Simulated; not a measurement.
# I6Tl2Be2, r2SCAN0: a self-consistent calculation at fixed positions

Program: an electronic-structure code (development build), plane waves with its own PAW datasets. The cell is a known structure type with other elements put in, at an estimated volume. It was generated, and needn't be a real material.

## Input

Lengths are in Å, energies in eV and positions fractional. Keys for the starting density, mixing and convergence are left out.

```yaml
crystal:
  lattice:
    - [4.442617, 0.0, 0.0]
    - [2.221309, -7.149011, 0.0]
    - [0.0, 0.0, -11.389429]
  atoms:
    - { symbol: I, position: [0.9224, 0.1552, 0.75] }
    - { symbol: I, position: [0.0776, 0.8448, 0.25] }
    - { symbol: Tl, position: [0.2489, 0.5022, 0.75] }
    - { symbol: Tl, position: [0.7511, 0.4978, 0.25] }
    - { symbol: I, position: [0.6436, 0.7128, 0.9435] }
    - { symbol: I, position: [0.3564, 0.2872, 0.4435] }
    - { symbol: I, position: [0.3564, 0.2872, 0.0565] }
    - { symbol: I, position: [0.6436, 0.7128, 0.5565] }
    - { symbol: Be, position: [0.0, 0.0, 0.0] }
    - { symbol: Be, position: [0.0, 0.0, 0.5] }
kpoints:
  mp_grid: { grid: [3, 2, 1], shift: [0, 0, 0] }
magnetization:
  spin_polarized: false
scf:
  occupations: { method: cold, width: 0.0356 }
hamiltonian:
  pseudopotentials: { kind: paw }
  xc: r2scan0
basis:
  ecutwfc: 500
```

## Result

The hybrid ran on the mesh above. Its free energy and density were then corrected to a 4×3×2 mesh, by adding the change that an r2SCAN run showed between the two meshes.

- Free energy: -68269.8465 eV per cell, -6826.9846 eV per atom (its zero depends on the PAW datasets)
- Valence electrons: 132
- k-points at the start of the run: 4
- Spin: not polarised

Electrons near each atom are the smooth valence density's integral over a sphere (radii in Å: I 1.40, Tl 1.40, Be 1.31). The spheres may overlap, only waves up to 11 Å⁻¹ are summed, and the values aren't ionic charges.

| Atom | Electrons |
|---|---|
| I 1 | 15.06 |
| I 2 | 15.06 |
| Tl 3 | 11.16 |
| Tl 4 | 11.16 |
| I 5 | 15.05 |
| I 6 | 15.05 |
| I 7 | 15.05 |
| I 8 | 15.05 |
| Be 9 | 0.82 |
| Be 10 | 0.82 |

Long-wave Fourier components of the smooth valence density, as its integral over the cell times exp(-iG·r), in electrons:

| h k l | d, Å | Re | Im |
|---|---|---|---|
| 0 1 0 | 7.149 | -16.8 | 0.00 |
| 0 1 1 | 6.055 | 4.15 | 0.00 |
| 0 1 -1 | 6.055 | -4.15 | 0.00 |
| 0 0 2 | 5.695 | -4.01 | 0.00 |
| 0 1 2 | 4.454 | -3.65 | 0.00 |
| 0 1 -2 | 4.454 | -3.65 | 0.00 |
| 1 0 0 | 4.242 | -7.76 | 0.00 |
| 1 1 0 | 4.242 | -7.76 | 0.00 |
| 1 0 1 | 3.976 | -7.53 | 0.00 |
| 1 0 -1 | 3.976 | 7.53 | 0.00 |
| 1 1 1 | 3.976 | 7.53 | 0.00 |
| 1 1 -1 | 3.976 | -7.53 | 0.00 |
| 0 2 0 | 3.575 | -32.8 | 0.00 |
| 0 2 1 | 3.410 | 28.2 | 0.00 |

This state isn't known to be the ground state.
